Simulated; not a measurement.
# S4Ba2Cu, r2SCAN +U: a self-consistent calculation at fixed positions

Program: an electronic-structure code (development build), plane waves with its own PAW datasets. The cell is a known structure type with other elements put in, at an estimated volume. It was generated, and needn't be a real material.

## Input

Lengths are in Å, energies in eV and positions fractional. Keys for the starting density, mixing and convergence are left out.

```yaml
crystal:
  lattice:
    - [0.0, 4.62896818, 0.0]
    - [4.62896818, 0.0, 0.0]
    - [2.31448458, 2.31448458, -7.47934309]
  atoms:
    - { symbol: S, position: [0.172, 0.172, 0.656] }
    - { symbol: S, position: [0.828, 0.828, 0.344] }
    - { symbol: Ba, position: [0.3524, 0.3524, 0.2952] }
    - { symbol: Ba, position: [0.6476, 0.6476, 0.7048] }
    - { symbol: Cu, position: [0.0, 0.0, 0.0] }
    - { symbol: S, position: [0.5, 0.0, 0.0] }
    - { symbol: S, position: [0.0, 0.5, 0.0] }
kpoints:
  mp_grid: { grid: [4, 4, 3], shift: [0.0, 0.0, 0.0] }
magnetization:
  spin_polarized: true
scf:
  occupations: { method: fermi_dirac, width: 0.0228 }
hamiltonian:
  pseudopotentials: { kind: paw }
  xc: r2scan
  hubbard:
    projectors: all-electron-ortho-atomic
    sites: [{ species: Cu, l: d, u_eff: 5.05 }]
basis:
  ecutwfc: 500
```

## Result

- Free energy: -22190.8203 eV per cell, -3170.1172 eV per atom (its zero depends on the PAW datasets)
- Energy extrapolated to zero smearing: -22190.8156 eV per cell
- Valence electrons: 63
- k-points at the start of the run: 17
- Spin: collinear, with every site's spin moment under 0.01 μB

Electrons near each atom are the smooth valence density's integral over a sphere (radii in Å: S 1.32, Ba 1.40, Cu 1.40). The spheres may overlap, only waves up to 11 Å⁻¹ are summed, and the values aren't ionic charges.

| Atom | Electrons |
|---|---|
| S 1 | 5.31 |
| S 2 | 5.31 |
| Ba 3 | 7.40 |
| Ba 4 | 7.40 |
| Cu 5 | 18.76 |
| S 6 | 5.30 |
| S 7 | 5.30 |

Eigenvalues of the Hubbard occupation matrices (spin up; spin down):

- Cu 5 3d: 0.90 0.93 1.00 1.00 1.00; 0.90 0.93 1.00 1.00 1.00

Long-wave Fourier components of the smooth valence density, as its integral over the cell times exp(-iG·r), in electrons:

| h k l | d, Å | Re | Im |
|---|---|---|---|
| 0 0 1 | 7.479 | 18.1 | 0.00 |
| 0 1 0 | 4.422 | 13.5 | 0.00 |
| 0 1 1 | 4.422 | 13.5 | 0.00 |
| 1 0 0 | 4.422 | 13.5 | 0.00 |
| 1 0 1 | 4.422 | 13.5 | 0.00 |
| 0 0 2 | 3.740 | 12.0 | 0.00 |
| 0 1 2 | 3.393 | 16.6 | 0.00 |
| 0 1 -1 | 3.393 | 16.6 | 0.00 |
| 1 0 2 | 3.393 | 16.6 | 0.00 |
| 1 0 -1 | 3.393 | 16.6 | 0.00 |
| 1 1 1 | 3.273 | 23.0 | 0.00 |
| 1 -1 0 | 3.273 | 23.0 | 0.00 |
| 1 1 0 | 2.999 | 4.36 | 0.00 |
| 1 1 2 | 2.999 | 4.36 | 0.00 |

This state isn't known to be the ground state.
